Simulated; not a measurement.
# Mn, r2SCAN: a self-consistent calculation at fixed positions

Program: an electronic-structure code (development build), plane waves with its own PAW datasets. The cell is a known structure type with other elements put in, at an estimated volume. It was generated, and needn't be a real material.

## Input

Lengths are in Å, energies in eV and positions fractional. Keys for the starting density, mixing and convergence are left out.

```yaml
crystal:
  lattice:
    - [-1.535369, 1.535369, 1.535369]
    - [1.535369, -1.535369, 1.535369]
    - [1.535369, 1.535369, -1.535369]
  atoms:
    - { symbol: Mn, position: [0.0, 0.0, 0.0] }
kpoints:
  mp_grid: { grid: [8, 8, 8], shift: [0.0, 0.0, 0.0] }
magnetization:
  spin_polarized: false
scf:
  occupations: { method: fermi_dirac }
  lower_state_search: "off"
hamiltonian:
  pseudopotentials: { kind: paw }
  xc: r2scan
basis:
  ecutwfc: 500
```

## Result

- Free energy: -3902.6784 eV per cell, -3902.6784 eV per atom (its zero depends on the PAW datasets)
- Energy extrapolated to zero smearing: -3902.6380 eV per cell
- Valence electrons: 15
- k-points at the start of the run: 29
- Spin: not polarised

Electrons near each atom are the smooth valence density's integral over a sphere (radii in Å: Mn 1.40). The spheres may overlap, only waves up to 11 Å⁻¹ are summed, and the values aren't ionic charges.

| Atom | Electrons |
|---|---|
| Mn 1 | 14.37 |

Long-wave Fourier components of the smooth valence density, as its integral over the cell times exp(-iG·r), in electrons:

| h k l | d, Å | Re | Im |
|---|---|---|---|
| 1 0 0 | 2.171 | 8.04 | 0.00 |
| 0 0 1 | 2.171 | 8.04 | 0.00 |
| 0 1 0 | 2.171 | 8.04 | 0.00 |
| 0 1 -1 | 2.171 | 8.04 | 0.00 |
| 1 0 -1 | 2.171 | 8.04 | 0.00 |
| 1 -1 0 | 2.171 | 8.04 | 0.00 |
| 1 1 -1 | 1.535 | 5.33 | 0.00 |
| 1 -1 1 | 1.535 | 5.33 | 0.00 |
| 1 -1 -1 | 1.535 | 5.33 | 0.00 |
| 0 1 1 | 1.254 | 3.77 | 0.00 |
| 0 1 -2 | 1.254 | 3.77 | 0.00 |
| 0 2 -1 | 1.254 | 3.77 | 0.00 |
| 1 0 1 | 1.254 | 3.77 | 0.00 |
| 1 1 0 | 1.254 | 3.77 | 0.00 |

This state isn't known to be the ground state.
